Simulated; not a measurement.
# N6La3V2, RPBE: a self-consistent calculation at fixed positions

Program: an electronic-structure code (development build), plane waves with its own PAW datasets. The cell is a slab in vacuum. It was generated, and needn't be a real material.

## Input

Lengths are in Å, energies in eV and positions fractional. Keys for the starting density, mixing and convergence are left out.

```yaml
crystal:
  lattice:
    - [10.140669, 0.0, 0.0]
    - [0.799472, 3.829365, 0.0]
    - [0.0, 0.0, 20.44490788]
  atoms:
    - { symbol: "N", position: [0.189828, 0.864797, 0.41575145] }
    - { symbol: "N", position: [0.208475, 0.336763, 0.51742788] }
    - { symbol: "N", position: [0.867308, 0.048668, 0.46096853] }
    - { symbol: "N", position: [0.877363, 0.53938, 0.54543751] }
    - { symbol: La, position: [0.040615, 0.933591, 0.52527395] }
    - { symbol: V, position: [0.201057, 0.395234, 0.42334484] }
    - { symbol: V, position: [0.799848, 0.583093, 0.45129688] }
    - { symbol: "N", position: [0.450157, 0.285325, 0.58424856] }
    - { symbol: "N", position: [0.623763, 0.684479, 0.46870171] }
    - { symbol: La, position: [0.39791, 0.75794, 0.50550823] }
    - { symbol: La, position: [0.696353, 0.160793, 0.56653498] }
kpoints:
  mp_grid: { grid: [2, 5, 1], shift: [0.5, 0.5, 0.0] }
magnetization:
  spin_polarized: false
scf:
  occupations: { method: fermi_dirac }
  lower_state_search: "off"
hamiltonian:
  pseudopotentials: { kind: paw }
  xc: rpbe
efield:
  axis: 3
  dipole_correction: true
basis:
  ecutwfc: 420
```

## Result

- Free energy: -26930.5786 eV per cell, -2448.2344 eV per atom (its zero depends on the PAW datasets)
- Energy extrapolated to zero smearing: -26930.4737 eV per cell
- Valence electrons: 89
- k-points at the start of the run: 5
- Spin: not polarised

Electrons near each atom are the smooth valence density's integral over a sphere (radii in Å: N 1.02, La 1.40, V 1.40). The spheres may overlap, only waves up to 11 Å⁻¹ are summed, and the values aren't ionic charges.

| Atom | Electrons |
|---|---|
| N 1 | 4.82 |
| N 2 | 4.74 |
| N 3 | 4.83 |
| N 4 | 4.72 |
| La 5 | 8.44 |
| V 6 | 12.65 |
| V 7 | 12.69 |
| N 8 | 4.55 |
| N 9 | 4.81 |
| La 10 | 8.30 |
| La 11 | 8.25 |

Long-wave Fourier components of the smooth valence density, as its integral over the cell times exp(-iG·r), in electrons:

| h k l | d, Å | Re | Im |
|---|---|---|---|
| 0 0 1 | 20.445 | -82.7 | -3.65 |
| 0 0 2 | 10.223 | 65.7 | 6.57 |
| 1 0 0 | 9.927 | 7.49 | 0.34 |
| 1 0 1 | 8.930 | -12.5 | -6.30 |
| 1 0 -1 | 8.930 | -2.05 | 4.28 |
| 1 0 2 | 7.122 | 14.8 | 11.4 |
| 1 0 -2 | 7.122 | -1.61 | -6.07 |
| 0 0 3 | 6.815 | -42.9 | -8.18 |
| 1 0 3 | 5.618 | -12.9 | -13.5 |
| 1 0 -3 | 5.618 | 2.26 | 4.86 |
| 0 0 4 | 5.111 | 19.8 | 8.21 |
| 2 0 0 | 4.963 | -18.0 | 0.94 |
| 2 0 1 | 4.823 | 13.5 | 7.06 |
| 2 0 -1 | 4.823 | 19.1 | -10.2 |

This state isn't known to be the ground state.
